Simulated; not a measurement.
# Pd3Y, HSE06: a self-consistent calculation at fixed positions

Program: an electronic-structure code (development build), plane waves with its own PAW datasets. The cell is a crystal's, with a point defect. It was generated, and needn't be a real material.

## Input

Lengths are in Å, energies in eV and positions fractional. Keys for the starting density, mixing and convergence are left out.

```yaml
crystal:
  lattice:
    - [4.002671, 0.042117, -0.06223]
    - [0.042117, 3.867656, -0.022452]
    - [-0.06223, -0.022452, 4.010825]
  atoms:
    - { symbol: Pd, position: [0.00201, 0.990201, 0.992456], spin: 1.0 }
    - { symbol: "Y", position: [0.00216, 0.501189, 0.490291] }
    - { symbol: Pd, position: [0.524249, 0.021636, 0.481747], spin: 1.0 }
    - { symbol: Pd, position: [0.469893, 0.493934, 0.003769], spin: 1.0 }
kpoints:
  mp_grid: { grid: [3, 3, 3], shift: [0, 0, 0] }
magnetization:
  spin_polarized: true
scf:
  occupations: { method: fermi_dirac }
hamiltonian:
  pseudopotentials: { kind: paw }
  xc: hse06
basis:
  ecutwfc: 420
```

## Result

The hybrid ran on the mesh above. Its free energy and density were then corrected to a 5×5×5 mesh, by adding the change that a PBE run showed between the two meshes.

- Free energy: -24780.3985 eV per cell, -6195.0996 eV per atom (its zero depends on the PAW datasets)
- Valence electrons: 65
- k-points at the start of the run: 14
- Spin: collinear, with every site's spin moment under 0.01 μB

Electrons near each atom are the smooth valence density's integral over a sphere (radii in Å: Pd 1.40, Y 1.40). The spheres may overlap, only waves up to 11 Å⁻¹ are summed, and the values aren't ionic charges.

| Atom | Electrons |
|---|---|
| Pd 1 | 17.60 |
| Y 2 | 9.20 |
| Pd 3 | 17.60 |
| Pd 4 | 17.59 |

Long-wave Fourier components of the smooth valence density, as its integral over the cell times exp(-iG·r), in electrons:

| h k l | d, Å | Re | Im |
|---|---|---|---|
| 0 0 1 | 4.009 | 7.19 | -1.70 |
| 1 0 0 | 4.000 | -6.69 | -0.78 |
| 0 1 0 | 3.867 | 6.90 | -1.50 |
| 1 0 -1 | 2.877 | 6.15 | -5.70 |
| 1 1 0 | 2.810 | 6.40 | 6.32 |
| 0 1 -1 | 2.799 | -5.86 | 1.89 |
| 1 0 1 | 2.789 | 6.35 | -2.09 |
| 0 1 1 | 2.768 | -6.25 | 1.54 |
| 1 -1 0 | 2.751 | 6.00 | 1.05 |
| 1 1 -1 | 2.334 | 30.1 | -1.60 |
| 1 -1 -1 | 2.283 | 30.0 | -0.92 |
| 1 1 1 | 2.270 | 29.7 | 1.24 |
| 1 -1 1 | 2.254 | 29.7 | 1.93 |
| 0 0 2 | 2.005 | 24.9 | 2.39 |

This state isn't known to be the ground state.
